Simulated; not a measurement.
# CsFe2As2, r2SCAN0: a self-consistent calculation at fixed positions

Program: an electronic-structure code (development build), plane waves with its own PAW datasets. The cell is a known structure type with other elements put in, at an estimated volume. It was generated, and needn't be a real material.

## Input

Lengths are in Å, energies in eV and positions fractional. Keys for the starting density, mixing and convergence are left out.

```yaml
crystal:
  lattice:
    - [0.0, 4.098982, 0.0]
    - [4.098982, 0.0, 0.0]
    - [2.049491, 2.049491, -6.457388]
  atoms:
    - { symbol: Cs, position: [0.0, 0.0, 0.0] }
    - { symbol: Fe, position: [0.25, 0.75, 0.5] }
    - { symbol: Fe, position: [0.75, 0.25, 0.5] }
    - { symbol: As, position: [0.36, 0.36, 0.28] }
    - { symbol: As, position: [0.64, 0.64, 0.72] }
kpoints:
  mp_grid: { grid: [3, 3, 2], shift: [0, 0, 0] }
magnetization:
  spin_polarized: false
scf:
  occupations: { method: fermi_dirac, width: 0.1229 }
hamiltonian:
  pseudopotentials: { kind: paw }
  xc: r2scan0
basis:
  ecutwfc: 500
```

## Result

The hybrid ran on the mesh above. Its free energy and density were then corrected to a 5×5×3 mesh, by adding the change that an r2SCAN run showed between the two meshes.

- Free energy: -24376.5743 eV per cell, -4875.3149 eV per atom (its zero depends on the PAW datasets)
- Valence electrons: 71
- k-points at the start of the run: 8
- Spin: not polarised

Electrons near each atom are the smooth valence density's integral over a sphere (radii in Å: Cs 1.40, Fe 1.40, As 1.40). The spheres may overlap, only waves up to 11 Å⁻¹ are summed, and the values aren't ionic charges.

| Atom | Electrons |
|---|---|
| Cs 1 | 6.75 |
| Fe 2 | 15.53 |
| Fe 3 | 15.53 |
| As 4 | 14.12 |
| As 5 | 14.12 |

Long-wave Fourier components of the smooth valence density, as its integral over the cell times exp(-iG·r), in electrons:

| h k l | d, Å | Re | Im |
|---|---|---|---|
| 0 0 1 | 6.457 | -27.7 | 0.00 |
| 0 1 0 | 3.907 | -10.3 | 0.00 |
| 0 1 1 | 3.907 | -10.3 | 0.00 |
| 1 0 0 | 3.907 | -10.3 | 0.00 |
| 1 0 1 | 3.907 | -10.3 | 0.00 |
| 0 0 2 | 3.229 | 7.55 | 0.00 |
| 0 1 2 | 2.969 | 20.3 | 0.00 |
| 0 1 -1 | 2.969 | 20.3 | 0.00 |
| 1 0 2 | 2.969 | 20.3 | 0.00 |
| 1 0 -1 | 2.969 | 20.3 | 0.00 |
| 1 1 1 | 2.898 | 0.11 | 0.00 |
| 1 -1 0 | 2.898 | 0.05 | 0.00 |
| 1 1 0 | 2.644 | 19.8 | 0.00 |
| 1 1 2 | 2.644 | 19.9 | 0.00 |

This state isn't known to be the ground state.
